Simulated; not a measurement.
# CsClIr4, PBE: a self-consistent calculation at fixed positions

Program: an electronic-structure code (development build), plane waves with its own PAW datasets. The cell is a known structure type with other elements put in, at an estimated volume. It was generated, and needn't be a real material.

## Input

Lengths are in Å, energies in eV and positions fractional. Keys for the starting density, mixing and convergence are left out.

```yaml
crystal:
  lattice:
    - [0.0, 4.241003, 4.241003]
    - [4.241003, 0.0, 4.241003]
    - [4.241003, 4.241003, 0.0]
  atoms:
    - { symbol: Cs, position: [0.5, 0.5, 0.5] }
    - { symbol: Cl, position: [0.0, 0.0, 0.0] }
    - { symbol: Ir, position: [0.127, 0.127, 0.127] }
    - { symbol: Ir, position: [0.619, 0.127, 0.127] }
    - { symbol: Ir, position: [0.127, 0.127, 0.619] }
    - { symbol: Ir, position: [0.127, 0.619, 0.127] }
kpoints:
  mp_grid: { grid: [4, 4, 4], shift: [0.0, 0.0, 0.0] }
magnetization:
  spin_polarized: false
scf:
  occupations: { method: fermi_dirac }
  lower_state_search: "off"
hamiltonian:
  pseudopotentials: { kind: paw }
  xc: pbe
basis:
  ecutwfc: 420
```

## Result

- Free energy: -54478.3835 eV per cell, -9079.7306 eV per atom (its zero depends on the PAW datasets)
- Energy extrapolated to zero smearing: -54478.2535 eV per cell
- Valence electrons: 84
- k-points at the start of the run: 8
- Spin: not polarised

Electrons near each atom are the smooth valence density's integral over a sphere (radii in Å: Cs 1.40, Cl 1.28, Ir 1.40). The spheres may overlap, only waves up to 11 Å⁻¹ are summed, and the values aren't ionic charges.

| Atom | Electrons |
|---|---|
| Cs 1 | 6.72 |
| Cl 2 | 9.83 |
| Ir 3 | 16.40 |
| Ir 4 | 16.40 |
| Ir 5 | 16.40 |
| Ir 6 | 16.40 |

Long-wave Fourier components of the smooth valence density, as its integral over the cell times exp(-iG·r), in electrons:

| h k l | d, Å | Re | Im |
|---|---|---|---|
| 0 0 1 | 4.897 | 18.2 | -20.1 |
| 0 1 0 | 4.897 | 18.2 | -20.1 |
| 1 0 0 | 4.897 | 18.2 | -20.1 |
| 1 1 1 | 4.897 | 18.2 | 20.1 |
| 0 1 1 | 4.241 | 8.55 | 0.00 |
| 1 0 1 | 4.241 | 8.55 | 0.00 |
| 1 1 0 | 4.241 | 8.55 | 0.00 |
| 1 2 1 | 2.999 | 6.24 | 0.00 |
| 2 1 1 | 2.999 | 6.24 | 0.00 |
| 0 1 -1 | 2.999 | 6.24 | 0.00 |
| 1 0 -1 | 2.999 | 6.24 | 0.00 |
| 1 1 2 | 2.999 | 6.24 | 0.00 |
| 1 -1 0 | 2.999 | 6.24 | 0.00 |
| 0 1 2 | 2.557 | -11.3 | -11.7 |

This state isn't known to be the ground state.
